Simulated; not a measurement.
# PdTlCl6Cs2, PBE +U: a self-consistent calculation at fixed positions

Program: an electronic-structure code (development build), plane waves with its own PAW datasets. The cell is a known structure type with other elements put in, then strained and with its atoms displaced. It was generated, and needn't be a real material.

## Input

Lengths are in Å, energies in eV and positions fractional. Keys for the starting density, mixing and convergence are left out.

```yaml
crystal:
  lattice:
    - [0.039909, 7.581369, -0.03357]
    - [7.655855, 0.039909, -0.01155]
    - [3.856331, 3.835198, -5.585096]
  atoms:
    - { symbol: Pd, position: [0.010148, 0.001647, 0.990447] }
    - { symbol: Tl, position: [0.508947, 0.498144, 0.996414] }
    - { symbol: Cl, position: [0.302002, 0.298323, 0.41733] }
    - { symbol: Cl, position: [0.711601, 0.709732, 0.578669] }
    - { symbol: Cs, position: [0.753477, 0.251355, 0.505781] }
    - { symbol: Cs, position: [0.253817, 0.750268, 0.500509] }
    - { symbol: Cl, position: [0.211732, 0.220426, 0.002498] }
    - { symbol: Cl, position: [0.21025, 0.781321, 0.002138] }
    - { symbol: Cl, position: [0.779704, 0.772574, 0.004131] }
    - { symbol: Cl, position: [0.786255, 0.229037, 0.992111] }
kpoints:
  mp_grid: { grid: [3, 3, 3], shift: [0.5, 0.0, 0.5] }
magnetization:
  spin_polarized: true
  magnetic_field: -17.61
scf:
  occupations: { method: fermi_dirac }
hamiltonian:
  pseudopotentials: { kind: paw }
  xc: pbe
  hubbard:
    projectors: all-electron-ortho-atomic
    sites: [{ species: Pd, l: d, u_eff: 2.48 }]
basis:
  ecutwfc: 420
```

## Result

- Free energy: -36245.9308 eV per cell, -3624.5931 eV per atom (its zero depends on the PAW datasets)
- Energy extrapolated to zero smearing: -36245.8827 eV per cell
- Valence electrons: 91
- k-points at the start of the run: 14
- Spin: collinear, with every site's spin moment under 0.01 μB

Electrons near each atom are the smooth valence density's integral over a sphere (radii in Å: Pd 1.40, Tl 1.40, Cl 1.28, Cs 1.40). The spheres may overlap, only waves up to 11 Å⁻¹ are summed, and the values aren't ionic charges.

| Atom | Electrons |
|---|---|
| Pd 1 | 17.32 |
| Tl 2 | 11.31 |
| Cl 3 | 6.23 |
| Cl 4 | 6.24 |
| Cs 5 | 6.67 |
| Cs 6 | 6.67 |
| Cl 7 | 6.22 |
| Cl 8 | 6.26 |
| Cl 9 | 6.20 |
| Cl 10 | 6.21 |

Eigenvalues of the Hubbard occupation matrices (spin up; spin down):

- Pd 1 4d: 0.60 0.95 0.99 0.99 0.99; 0.61 0.95 0.99 0.99 0.99

Long-wave Fourier components of the smooth valence density, as its integral over the cell times exp(-iG·r), in electrons:

| h k l | d, Å | Re | Im |
|---|---|---|---|
| 0 1 1 | 6.315 | 7.17 | 0.42 |
| 0 1 0 | 6.298 | 5.85 | -0.23 |
| 1 0 1 | 6.290 | 7.51 | 0.49 |
| 1 0 0 | 6.239 | 7.27 | -0.16 |
| 0 0 1 | 5.562 | 26.7 | 1.26 |
| 1 1 1 | 5.415 | 25.7 | -0.83 |
| 1 -1 0 | 5.359 | 25.7 | -1.91 |
| 1 1 2 | 3.896 | 23.4 | 0.46 |
| 1 -1 1 | 3.867 | 23.5 | -1.29 |
| 1 1 0 | 3.864 | 23.7 | -1.73 |
| 1 -1 -1 | 3.851 | 23.6 | -2.03 |
| 0 2 1 | 3.828 | 22.6 | 0.52 |
| 2 0 1 | 3.790 | 22.9 | -3.52 |
| 1 0 2 | 3.343 | 13.7 | 0.71 |

This state isn't known to be the ground state.
